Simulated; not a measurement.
# Zn2Zr2, PBE: a self-consistent calculation at fixed positions

Program: an electronic-structure code (development build), plane waves with its own PAW datasets. The cell is strained, with displaced atoms. It was generated, and needn't be a real material.

## Input

Lengths are in Å, energies in eV and positions fractional. Keys for the starting density, mixing and convergence are left out.

```yaml
crystal:
  lattice:
    - [6.859096, 0.009735, 0.000853]
    - [0.004868, 3.410025, 0.047916]
    - [0.000426, 0.047916, 3.419425]
  atoms:
    - { symbol: Zn, position: [0.008531, 0.026235, 0.99434] }
    - { symbol: Zn, position: [0.488466, 0.959587, 0.074271] }
    - { symbol: Zr, position: [0.256993, 0.442726, 0.501655] }
    - { symbol: Zr, position: [0.707469, 0.470761, 0.526348] }
kpoints:
  mp_grid: { grid: [3, 5, 5], shift: [0.5, 0.5, 0.5] }
magnetization:
  spin_polarized: false
scf:
  occupations: { method: fermi_dirac, width: 0.0274 }
  lower_state_search: "off"
hamiltonian:
  pseudopotentials: { kind: paw }
  xc: pbe
basis:
  ecutwfc: 420
```

## Result

- Free energy: -15006.2368 eV per cell, -3751.5592 eV per atom (its zero depends on the PAW datasets)
- Energy extrapolated to zero smearing: -15006.2357 eV per cell
- Valence electrons: 48
- k-points at the start of the run: 38
- Spin: not polarised

Electrons near each atom are the smooth valence density's integral over a sphere (radii in Å: Zn 1.40, Zr 1.40). The spheres may overlap, only waves up to 11 Å⁻¹ are summed, and the values aren't ionic charges.

| Atom | Electrons |
|---|---|
| Zn 1 | 11.23 |
| Zn 2 | 11.50 |
| Zr 3 | 9.99 |
| Zr 4 | 9.94 |

Long-wave Fourier components of the smooth valence density, as its integral over the cell times exp(-iG·r), in electrons:

| h k l | d, Å | Re | Im |
|---|---|---|---|
| 1 0 0 | 6.859 | -3.14 | -1.76 |
| 2 0 0 | 3.429 | 5.41 | -2.56 |
| 0 0 1 | 3.418 | 3.66 | -2.59 |
| 0 1 0 | 3.409 | 4.71 | -2.87 |
| 1 0 1 | 3.060 | 1.62 | 3.20 |
| 1 0 -1 | 3.059 | 3.94 | -4.62 |
| 1 1 0 | 3.056 | 1.01 | -4.29 |
| 1 -1 0 | 3.049 | 2.99 | 2.05 |
| 0 1 1 | 2.448 | 23.2 | -0.94 |
| 2 0 1 | 2.421 | 22.7 | -1.73 |
| 2 1 0 | 2.421 | 21.3 | 4.91 |
| 2 0 -1 | 2.421 | 20.9 | 5.64 |
| 2 -1 0 | 2.414 | 22.6 | -0.78 |
| 0 1 -1 | 2.381 | 20.5 | 6.33 |

This state isn't known to be the ground state.
